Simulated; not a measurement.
# S4Sn4, PBE: a self-consistent calculation at fixed positions

Program: an electronic-structure code (development build), plane waves with its own PAW datasets. The cell is a known structure type with other elements put in, then strained and with its atoms displaced. It was generated, and needn't be a real material.

## Input

Lengths are in Å, energies in eV and positions fractional. Keys for the starting density, mixing and convergence are left out.

```yaml
crystal:
  lattice:
    - [11.288235, 0.045239, -0.035558]
    - [0.016598, 4.162383, 0.010618]
    - [-0.013887, 0.011302, 4.433724]
  atoms:
    - { symbol: S, position: [0.357852, 0.207718, 0.987295] }
    - { symbol: S, position: [0.148208, 0.763184, 0.489788] }
    - { symbol: S, position: [0.869561, 0.300983, 0.447903] }
    - { symbol: S, position: [0.644784, 0.734883, 0.973922] }
    - { symbol: Sn, position: [0.11929, 0.281117, 0.078] }
    - { symbol: Sn, position: [0.405627, 0.768899, 0.580718] }
    - { symbol: Sn, position: [0.621591, 0.25609, 0.374235] }
    - { symbol: Sn, position: [0.869229, 0.721984, 0.912754] }
kpoints:
  mp_grid: { grid: [2, 4, 4], shift: [0.0, 0.5, 0.5] }
magnetization:
  spin_polarized: false
scf:
  occupations: { method: methfessel_paxton, width: 0.0147 }
  lower_state_search: "off"
hamiltonian:
  pseudopotentials: { kind: paw }
  xc: pbe
basis:
  ecutwfc: 420
```

## Result

- Free energy: -27708.0483 eV per cell, -3463.5060 eV per atom (its zero depends on the PAW datasets)
- Energy extrapolated to zero smearing: -27708.0483 eV per cell
- Valence electrons: 80
- k-points at the start of the run: 16
- Spin: not polarised

Electrons near each atom are the smooth valence density's integral over a sphere (radii in Å: S 1.32, Sn 1.40). The spheres may overlap, only waves up to 11 Å⁻¹ are summed, and the values aren't ionic charges.

| Atom | Electrons |
|---|---|
| S 1 | 5.21 |
| S 2 | 5.16 |
| S 3 | 5.19 |
| S 4 | 5.29 |
| Sn 5 | 11.99 |
| Sn 6 | 11.99 |
| Sn 7 | 12.01 |
| Sn 8 | 12.05 |

Long-wave Fourier components of the smooth valence density, as its integral over the cell times exp(-iG·r), in electrons:

| h k l | d, Å | Re | Im |
|---|---|---|---|
| 1 0 0 | 11.288 | -1.58 | 2.06 |
| 2 0 0 | 5.644 | 1.01 | -0.58 |
| 0 0 1 | 4.434 | 1.75 | -2.41 |
| 0 1 0 | 4.162 | -3.16 | 0.32 |
| 1 0 -1 | 4.136 | 14.1 | 1.03 |
| 1 0 1 | 4.118 | 16.2 | 0.32 |
| 1 1 0 | 3.915 | -5.79 | -4.67 |
| 1 -1 0 | 3.895 | -2.66 | -1.37 |
| 3 0 0 | 3.763 | -4.85 | -2.72 |
| 2 0 -1 | 3.497 | 14.8 | -1.80 |
| 2 0 1 | 3.476 | -21.8 | -0.41 |
| 2 1 0 | 3.363 | -22.1 | 2.18 |
| 2 -1 0 | 3.337 | 22.5 | 0.51 |
| 0 1 1 | 3.042 | -20.7 | -0.77 |

This state isn't known to be the ground state.
